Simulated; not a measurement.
# S4In2Zn, a composed functional: a self-consistent calculation at fixed positions

Program: an electronic-structure code (development build), plane waves with its own PAW datasets. The cell is a known structure type with other elements put in, at an estimated volume. It was generated, and needn't be a real material.

## Input

Lengths are in Å, energies in eV and positions fractional. Keys for the starting density, mixing and convergence are left out.

```yaml
crystal:
  lattice:
    - [0.0, 5.488761, 0.0]
    - [5.488761, 0.0, 0.0]
    - [2.74438, 2.74438, -5.4878]
  atoms:
    - { symbol: S, position: [0.35, 0.39, 0.74] }
    - { symbol: S, position: [0.61, 0.09, 0.26] }
    - { symbol: S, position: [0.91, 0.87, 0.74] }
    - { symbol: S, position: [0.13, 0.65, 0.26] }
    - { symbol: In, position: [0.75, 0.25, 0.5] }
    - { symbol: Zn, position: [0.0, 0.0, 0.0] }
    - { symbol: In, position: [0.5, 0.5, 0.0] }
kpoints:
  mp_grid: { grid: [2, 2, 2], shift: [0, 0, 0] }
magnetization:
  spin_polarized: false
scf:
  occupations: { method: gaussian, width: 0.2568 }
hamiltonian:
  pseudopotentials: { kind: paw }
  xc: { exchange: pbe, correlation: pbe, exx: { coeff: 0.054 } }
basis:
  ecutwfc: 420
```

## Result

The hybrid ran on the mesh above. Its free energy and density were then corrected to a 4×4×4 mesh, by adding the change that a PBE run showed between the two meshes.

- Free energy: -18129.4599 eV per cell, -2589.9228 eV per atom (its zero depends on the PAW datasets)
- Valence electrons: 62
- k-points at the start of the run: 4
- Spin: not polarised

Electrons near each atom are the smooth valence density's integral over a sphere (radii in Å: S 1.32, In 1.40, Zn 1.40). The spheres may overlap, only waves up to 11 Å⁻¹ are summed, and the values aren't ionic charges.

| Atom | Electrons |
|---|---|
| S 1 | 5.36 |
| S 2 | 5.36 |
| S 3 | 5.36 |
| S 4 | 5.36 |
| In 5 | 11.54 |
| Zn 6 | 11.43 |
| In 7 | 11.54 |

Long-wave Fourier components of the smooth valence density, as the integral over the cell of the density times exp(-iG·r), in electrons:

| h k l | d, Å | Re | Im |
|---|---|---|---|
| 0 0 1 | 5.488 | 9.30 | 0.00 |
| 0 1 1 | 4.909 | 0.81 | 8.49 |
| 1 0 1 | 4.909 | 0.81 | -8.49 |
| 0 1 0 | 4.909 | 0.81 | -8.49 |
| 1 0 0 | 4.909 | 0.81 | 8.49 |
| 1 1 1 | 3.881 | 9.17 | 0.00 |
| 1 -1 0 | 3.881 | 9.17 | 0.00 |
| 1 1 0 | 3.169 | 24.4 | 11.4 |
| 1 1 2 | 3.169 | 24.4 | -11.4 |
| 1 -1 1 | 3.169 | 24.4 | 11.4 |
| 1 -1 -1 | 3.169 | 24.4 | -11.4 |
| 0 1 2 | 3.044 | 0.37 | -8.34 |
| 1 0 2 | 3.044 | 0.37 | 8.34 |
| 0 1 -1 | 3.044 | 0.37 | 8.34 |

This state isn't known to be the ground state.
